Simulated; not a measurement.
# Se5Ge2Pt3, PBE: a self-consistent calculation at fixed positions

Program: an electronic-structure code (development build), plane waves with its own PAW datasets. The system is an isolated atom, molecule or cluster in a periodic box.

## Input

Lengths are in Å, energies in eV and positions fractional. Keys for the starting density, mixing and convergence are left out.

```yaml
crystal:
  lattice:
    - [12.748517, 0.0, 0.0]
    - [0.0, 14.044233, 0.0]
    - [0.0, 0.0, 13.85936]
  atoms:
    - { symbol: Se, position: [0.348172464, 0.687494153, 0.518386195] }
    - { symbol: Ge, position: [0.437528186, 0.329853249, 0.625688015] }
    - { symbol: Ge, position: [0.620216076, 0.654371573, 0.511901546] }
    - { symbol: Pt, position: [0.344267887, 0.451216568, 0.399405538] }
    - { symbol: Pt, position: [0.645032313, 0.483810716, 0.512298712] }
    - { symbol: Pt, position: [0.382666031, 0.590566794, 0.654438683] }
    - { symbol: Se, position: [0.456716548, 0.477740254, 0.537907168] }
    - { symbol: Se, position: [0.463666251, 0.312505847, 0.367901383] }
    - { symbol: Se, position: [0.655732113, 0.469195945, 0.683325579] }
    - { symbol: Se, position: [0.455299582, 0.569306845, 0.316674421] }
kpoints:
  mp_grid: { grid: [1, 1, 1], shift: [0.0, 0.0, 0.0] }
magnetization:
  spin_polarized: false
scf:
  occupations: { method: fermi_dirac }
  lower_state_search: "off"
hamiltonian:
  pseudopotentials: { kind: paw }
  xc: pbe
basis:
  ecutwfc: 420
```

## Result

- Free energy: -73494.5221 eV per cell, -7349.4522 eV per atom (its zero depends on the PAW datasets)
- Energy extrapolated to zero smearing: -73494.3711 eV per cell
- Valence electrons: 162
- k-points at the start of the run: 1
- Spin: not polarised

Electrons near each atom are the smooth valence density's integral over a sphere (radii in Å: Se 1.40, Ge 1.40, Pt 1.40). The spheres may overlap, only waves up to 11 Å⁻¹ are summed, and the values aren't ionic charges.

| Atom | Electrons |
|---|---|
| Se 1 | 14.80 |
| Ge 2 | 12.43 |
| Ge 3 | 12.44 |
| Pt 4 | 16.84 |
| Pt 5 | 16.97 |
| Pt 6 | 16.82 |
| Se 7 | 15.24 |
| Se 8 | 14.72 |
| Se 9 | 14.83 |
| Se 10 | 14.74 |

Long-wave Fourier components of the smooth valence density, as its integral over the cell times exp(-iG·r), in electrons:

| h k l | d, Å | Re | Im |
|---|---|---|---|
| 0 1 0 | 14.044 | -120 | 3.07 |
| 0 0 1 | 13.859 | -119 | 10.0 |
| 1 0 0 | 12.748 | -119 | -20.2 |
| 0 1 1 | 9.865 | 80.4 | -15.6 |
| 0 1 -1 | 9.865 | 92.6 | 3.75 |
| 1 1 0 | 9.440 | 90.2 | 11.5 |
| 1 -1 0 | 9.440 | 83.2 | 5.47 |
| 1 0 1 | 9.383 | 73.1 | 11.5 |
| 1 0 -1 | 9.383 | 98.6 | 17.0 |
| 1 1 1 | 7.802 | -45.9 | 5.79 |
| 1 1 -1 | 7.802 | -80.7 | -17.7 |
| 1 -1 1 | 7.802 | -50.3 | -9.34 |
| 1 -1 -1 | 7.802 | -70.7 | -0.73 |
| 0 2 0 | 7.022 | 41.0 | -4.96 |

This state isn't known to be the ground state.
